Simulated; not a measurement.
# Na4Cl5Pt, a composed functional: a self-consistent calculation at fixed positions

Program: an electronic-structure code (development build), plane waves with its own PAW datasets. The system is an isolated atom, molecule or cluster in a periodic box.

## Input

Lengths are in Å, energies in eV and positions fractional. Keys for the starting density, mixing and convergence are left out.

```yaml
crystal:
  lattice:
    - [13.241075, 0.0, 0.0]
    - [0.0, 13.39829, 0.0]
    - [0.0, 0.0, 12.255176]
  atoms:
    - { symbol: Na, position: [0.710933767, 0.375090897, 0.561397856], spin: 0.1 }
    - { symbol: Na, position: [0.341446315, 0.623585937, 0.306747366], spin: 0.1 }
    - { symbol: Cl, position: [0.508719256, 0.502479712, 0.447428552], spin: 0.1 }
    - { symbol: Cl, position: [0.566200919, 0.556556439, 0.693252634], spin: 0.1 }
    - { symbol: Na, position: [0.632619539, 0.712592424, 0.504656116], spin: 0.1 }
    - { symbol: Cl, position: [0.392058522, 0.66598786, 0.573075608], spin: 0.1 }
    - { symbol: Cl, position: [0.463687556, 0.356022142, 0.630038045], spin: 0.1 }
    - { symbol: Na, position: [0.411022361, 0.287407576, 0.369866339], spin: 0.1 }
    - { symbol: Cl, position: [0.289066233, 0.471560332, 0.518224417], spin: 0.1 }
    - { symbol: Pt, position: [0.422759108, 0.508068934, 0.601755693], spin: 0.1 }
kpoints:
  mp_grid: { grid: [1, 1, 1], shift: [0.0, 0.0, 0.0] }
magnetization:
  spin_polarized: true
scf:
  occupations: { method: gaussian, width: 0.0334 }
hamiltonian:
  pseudopotentials: { kind: paw }
  xc: { exchange: r2scan, correlation: pbesol }
basis:
  ecutwfc: 500
```

## Result

- Free energy: -23949.2117 eV per cell, -2394.9212 eV per atom (its zero depends on the PAW datasets)
- Energy extrapolated to zero smearing: -23949.2117 eV per cell
- Valence electrons: 89
- k-points at the start of the run: 1
- Spin: collinear
- Total spin moment of the cell: about 1.0 μB

Electrons near each atom are the smooth valence density's integral over a sphere (radii in Å: Na 1.40, Cl 1.28, Pt 1.40). The spheres may overlap, only waves up to 11 Å⁻¹ are summed, and the values aren't ionic charges. The spin moments are the program's own, from other spheres that don't overlap.

| Atom | Electrons | Spin moment, μB |
|---|---|---|
| Na 1 | 8.07 | 0.08 |
| Na 2 | 8.05 | -0.04 |
| Cl 3 | 6.40 | 0.12 |
| Cl 4 | 6.31 | 0.01 |
| Na 5 | 8.05 | -0.02 |
| Cl 6 | 6.41 | 0.01 |
| Cl 7 | 6.45 | 0.01 |
| Na 8 | 8.06 | 0.06 |
| Cl 9 | 6.49 | 0.01 |
| Pt 10 | 17.77 | 0.19 |

Long-wave Fourier components of the smooth valence density, as its integral over the cell times exp(-iG·r), in electrons:

| h k l | d, Å | Re | Im |
|---|---|---|---|
| 0 1 0 | 13.398 | -61.7 | 2.44 |
| 1 0 0 | 13.241 | -62.4 | -14.6 |
| 0 0 1 | 12.255 | -65.8 | 12.8 |
| 1 1 0 | 9.418 | 44.5 | 10.8 |
| 1 -1 0 | 9.418 | 42.2 | 15.6 |
| 0 1 1 | 9.043 | 45.3 | -15.3 |
| 0 1 -1 | 9.043 | 45.0 | 13.3 |
| 1 0 1 | 8.994 | 38.3 | -3.03 |
| 1 0 -1 | 8.994 | 51.5 | 19.2 |
| 1 1 1 | 7.468 | -25.4 | 5.53 |
| 1 1 -1 | 7.468 | -35.3 | -19.8 |
| 1 -1 1 | 7.468 | -30.8 | 0.32 |
| 1 -1 -1 | 7.468 | -31.8 | -23.1 |
| 0 2 0 | 6.699 | 14.2 | -3.15 |

This state isn't known to be the ground state.
